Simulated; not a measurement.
# S2CuCr, a composed functional: a self-consistent calculation at fixed positions

Program: an electronic-structure code (development build), plane waves with its own PAW datasets. The cell matches entry 1525528 of the Crystallography Open Database, at 0.994 times its volume per atom.

## Input

Lengths are in Å, energies in eV and positions fractional. Keys for the starting density, mixing and convergence are left out.

```yaml
crystal:
  lattice:
    - [1.73767761, 1.00325181, 6.21678368]
    - [-1.73767761, 1.00325181, 6.21678368]
    - [0.0, -2.00649364, 6.21678368]
  atoms:
    - { symbol: S, position: [0.735, 0.735, 0.735] }
    - { symbol: S, position: [0.2579, 0.2579, 0.2579] }
    - { symbol: Cu, position: [0.8517, 0.8517, 0.8517] }
    - { symbol: Cr, position: [0.0, 0.0, 0.0] }
kpoints:
  mp_grid: { grid: [4, 4, 4], shift: [0, 0, 0] }
magnetization:
  spin_polarized: false
scf:
  occupations: { method: fermi_dirac }
hamiltonian:
  pseudopotentials: { kind: paw }
  xc: { exchange: pbe, correlation: pbe, exx: { coeff: 0.074 } }
basis:
  ecutwfc: 420
```

## Result

The hybrid ran on the mesh above. Its free energy and density were then corrected to a 6×6×6 mesh, by adding the change that a PBE run showed between the two meshes.

- Free energy: -11807.5779 eV per cell, -2951.8945 eV per atom (its zero depends on the PAW datasets)
- Valence electrons: 45
- k-points at the start of the run: 13
- Spin: not polarised

Electrons near each atom are the smooth valence density's integral over a sphere (radii in Å: S 1.32, Cu 1.40, Cr 1.40). The spheres may overlap, only waves up to 11 Å⁻¹ are summed, and the values aren't ionic charges.

| Atom | Electrons |
|---|---|
| S 1 | 5.50 |
| S 2 | 5.51 |
| Cu 3 | 18.63 |
| Cr 4 | 13.45 |

Long-wave Fourier components of the smooth valence density, as its integral over the cell times exp(-iG·r), in electrons:

| h k l | d, Å | Re | Im |
|---|---|---|---|
| 1 1 1 | 6.217 | -2.00 | 6.10 |
| 2 2 2 | 3.108 | 15.9 | -10.1 |
| 0 0 1 | 2.971 | 17.6 | 11.6 |
| 0 1 0 | 2.971 | 17.6 | 11.6 |
| 1 0 0 | 2.971 | 17.6 | 11.6 |
| 1 1 0 | 2.864 | 0.20 | 13.4 |
| 0 1 1 | 2.864 | 0.20 | 13.4 |
| 1 0 1 | 2.864 | 0.20 | 13.4 |
| 1 1 2 | 2.529 | 0.53 | -7.08 |
| 2 1 1 | 2.529 | 0.53 | -7.08 |
| 1 2 1 | 2.529 | 0.53 | -7.08 |
| 2 1 2 | 2.342 | 5.98 | -12.9 |
| 2 2 1 | 2.342 | 5.98 | -12.9 |
| 1 2 2 | 2.342 | 5.98 | -12.9 |

This state isn't known to be the ground state.
